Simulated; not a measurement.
# V, HSE06: a self-consistent calculation at fixed positions

Program: an electronic-structure code (development build), plane waves with its own PAW datasets. The cell matches entry 4001362 of the Crystallography Open Database, at 0.980 times its volume per atom.

## Input

Lengths are in Å, energies in eV and positions fractional. Keys for the starting density, mixing and convergence are left out.

```yaml
crystal:
  lattice:
    - [-1.504064, 1.504064, 1.504064]
    - [1.504064, -1.504064, 1.504064]
    - [1.504064, 1.504064, -1.504064]
  atoms:
    - { symbol: V, position: [0.0, 0.0, 0.0] }
kpoints:
  mp_grid: { grid: [5, 5, 5], shift: [0, 0, 0] }
magnetization:
  spin_polarized: false
scf:
  occupations: { method: fermi_dirac }
hamiltonian:
  pseudopotentials: { kind: paw }
  xc: hse06
basis:
  ecutwfc: 420
```

## Result

The hybrid ran on the mesh above. Its free energy and density were then corrected to a 8×8×8 mesh, by adding the change that a PBE run showed between the two meshes.

- Free energy: -2910.8781 eV per cell, -2910.8781 eV per atom (its zero depends on the PAW datasets)
- Valence electrons: 13
- k-points at the start of the run: 10
- Spin: not polarised

Electrons near each atom are the smooth valence density's integral over a sphere (radii in Å: V 1.40). The spheres may overlap, only waves up to 11 Å⁻¹ are summed, and the values aren't ionic charges.

| Atom | Electrons |
|---|---|
| V 1 | 12.46 |

Long-wave Fourier components of the smooth valence density, as its integral over the cell times exp(-iG·r), in electrons:

| h k l | d, Å | Re | Im |
|---|---|---|---|
| 0 0 1 | 2.127 | 6.01 | 0.00 |
| 0 1 0 | 2.127 | 6.01 | 0.00 |
| 0 1 -1 | 2.127 | 6.01 | 0.00 |
| 1 0 0 | 2.127 | 6.01 | 0.00 |
| 1 0 -1 | 2.127 | 6.01 | 0.00 |
| 1 -1 0 | 2.127 | 6.01 | 0.00 |
| 1 1 -1 | 1.504 | 3.73 | 0.00 |
| 1 -1 1 | 1.504 | 3.73 | 0.00 |
| 1 -1 -1 | 1.504 | 3.73 | 0.00 |
| 0 1 1 | 1.228 | 2.40 | 0.00 |
| 0 1 -2 | 1.228 | 2.40 | 0.00 |
| 0 2 -1 | 1.228 | 2.40 | 0.00 |
| 1 0 1 | 1.228 | 2.40 | 0.00 |
| 1 0 -2 | 1.228 | 2.40 | 0.00 |

This state isn't known to be the ground state.
